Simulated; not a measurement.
# Rb2Pa2F12, r2SCAN: a self-consistent calculation at fixed positions

Program: an electronic-structure code (development build), plane waves with its own PAW datasets. The cell is strained, with displaced atoms. It was generated, and needn't be a real material.

## Input

Lengths are in Å, energies in eV and positions fractional. Keys for the starting density, mixing and convergence are left out.

```yaml
crystal:
  lattice:
    - [4.115835, 6.076319, -0.004218]
    - [3.944836, -5.96187, -0.040919]
    - [0.032869, -0.017887, -5.956382]
  atoms:
    - { symbol: Rb, position: [0.24855, 0.737959, 0.531212] }
    - { symbol: Rb, position: [0.745127, 0.26939, 0.450126] }
    - { symbol: Pa, position: [0.515566, 0.014957, 0.011123] }
    - { symbol: Pa, position: [0.017584, 0.496203, 0.977635] }
    - { symbol: F, position: [0.414559, 0.588931, 0.835091] }
    - { symbol: F, position: [0.07802, 0.935693, 0.872767] }
    - { symbol: F, position: [0.57203, 0.440301, 0.167258] }
    - { symbol: F, position: [0.912368, 0.081448, 0.146757] }
    - { symbol: F, position: [0.709363, 0.916271, 0.732426] }
    - { symbol: F, position: [0.802418, 0.561901, 0.747371] }
    - { symbol: F, position: [0.916854, 0.696239, 0.233695] }
    - { symbol: F, position: [0.584657, 0.798747, 0.262825] }
    - { symbol: F, position: [0.301164, 0.058408, 0.238247] }
    - { symbol: F, position: [0.188186, 0.410345, 0.242967] }
    - { symbol: F, position: [0.087651, 0.308178, 0.77096] }
    - { symbol: F, position: [0.429544, 0.175193, 0.753911] }
kpoints:
  mp_grid: { grid: [3, 3, 3], shift: [0.0, 0.5, 0.0] }
magnetization:
  spin_polarized: false
scf:
  occupations: { method: fermi_dirac }
  lower_state_search: "off"
hamiltonian:
  pseudopotentials: { kind: paw }
  xc: r2scan
basis:
  ecutwfc: 500
```

## Result

- Free energy: -43596.1188 eV per cell, -2724.7574 eV per atom (its zero depends on the PAW datasets)
- Energy extrapolated to zero smearing: -43596.0852 eV per cell
- Valence electrons: 128
- k-points at the start of the run: 14
- Spin: not polarised

Electrons near each atom are the smooth valence density's integral over a sphere (radii in Å: Rb 1.40, Pa 1.40, F 0.96). The spheres may overlap, only waves up to 11 Å⁻¹ are summed, and the values aren't ionic charges.

| Atom | Electrons |
|---|---|
| Rb 1 | 7.50 |
| Rb 2 | 7.51 |
| Pa 3 | 9.43 |
| Pa 4 | 9.53 |
| F 5 | 6.59 |
| F 6 | 6.55 |
| F 7 | 6.56 |
| F 8 | 6.57 |
| F 9 | 6.59 |
| F 10 | 6.64 |
| F 11 | 6.60 |
| F 12 | 6.61 |
| F 13 | 6.66 |
| F 14 | 6.65 |
| F 15 | 6.70 |
| F 16 | 6.68 |

Long-wave Fourier components of the smooth valence density, as the integral over the cell of the density times exp(-iG·r), in electrons:

| h k l | d, Å | Re | Im |
|---|---|---|---|
| 1 0 0 | 6.785 | 0.25 | 0.48 |
| 0 1 0 | 6.609 | -0.76 | -0.09 |
| 1 -1 0 | 6.017 | -9.47 | 1.83 |
| 0 0 1 | 5.956 | 21.4 | -0.83 |
| 1 0 1 | 4.489 | 4.97 | -0.95 |
| 1 0 -1 | 4.463 | 1.62 | -3.44 |
| 0 1 1 | 4.453 | 1.81 | -3.41 |
| 0 1 -1 | 4.397 | 2.06 | -0.93 |
| 1 -1 -1 | 4.246 | 6.48 | 2.21 |
| 1 -1 1 | 4.220 | 4.18 | -0.95 |
| 1 1 0 | 4.029 | -13.9 | -0.47 |
| 2 -1 0 | 3.632 | 2.04 | 3.10 |
| 1 -2 0 | 3.551 | 1.43 | -4.25 |
| 2 0 0 | 3.393 | 7.29 | -2.40 |

This state isn't known to be the ground state.
